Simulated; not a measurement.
# LuH, r2SCAN: a self-consistent calculation at fixed positions

Program: an electronic-structure code (development build), plane waves with its own PAW datasets. The cell is a known structure type with other elements put in, then strained and with its atoms displaced. It was generated, and needn't be a real material.

## Input

Lengths are in Å, energies in eV and positions fractional. Keys for the starting density, mixing and convergence are left out.

```yaml
crystal:
  lattice:
    - [0.026236, 2.401019, 2.340558]
    - [2.434775, 0.004595, 2.362198]
    - [2.431031, 2.418915, 0.008339]
  atoms:
    - { symbol: Lu, position: [0.974773, 0.077704, 0.88956] }
    - { symbol: H, position: [0.434201, 0.521488, 0.537396] }
kpoints:
  mp_grid: { grid: [7, 6, 6], shift: [0.5, 0.0, 0.0] }
magnetization:
  spin_polarized: false
scf:
  occupations: { method: fermi_dirac }
  lower_state_search: "off"
hamiltonian:
  pseudopotentials: { kind: paw }
  xc: r2scan
basis:
  ecutwfc: 500
```

## Result

- Free energy: -14760.1649 eV per cell, -7380.0825 eV per atom (its zero depends on the PAW datasets)
- Energy extrapolated to zero smearing: -14760.1469 eV per cell
- Valence electrons: 26
- k-points at the start of the run: 128
- Spin: not polarised

Electrons near each atom are the smooth valence density's integral over a sphere (radii in Å: Lu 1.40, H 0.66). The spheres may overlap, only waves up to 11 Å⁻¹ are summed, and the values aren't ionic charges.

| Atom | Electrons |
|---|---|
| Lu 1 | 23.01 |
| H 2 | 0.66 |

Long-wave Fourier components of the smooth valence density, as its integral over the cell times exp(-iG·r), in electrons:

| h k l | d, Å | Re | Im |
|---|---|---|---|
| 1 1 1 | 2.776 | 14.7 | 5.83 |
| 0 1 0 | 2.769 | 13.8 | -7.61 |
| 0 0 1 | 2.763 | 11.9 | 10.6 |
| 1 0 0 | 2.736 | 15.5 | 2.29 |
| 0 1 1 | 2.420 | 15.1 | 2.79 |
| 1 0 1 | 2.408 | 10.3 | 11.2 |
| 1 1 0 | 2.347 | 14.3 | -4.50 |
| 1 1 2 | 1.715 | 5.50 | 9.11 |
| 1 -1 0 | 1.699 | 8.58 | 6.44 |
| 1 2 1 | 1.695 | 10.6 | -1.31 |
| 0 1 -1 | 1.685 | 4.22 | -9.48 |
| 2 1 1 | 1.676 | 9.13 | 5.23 |
| 1 0 -1 | 1.674 | 9.02 | -5.00 |
| 1 2 2 | 1.462 | 6.67 | 4.48 |

This state isn't known to be the ground state.
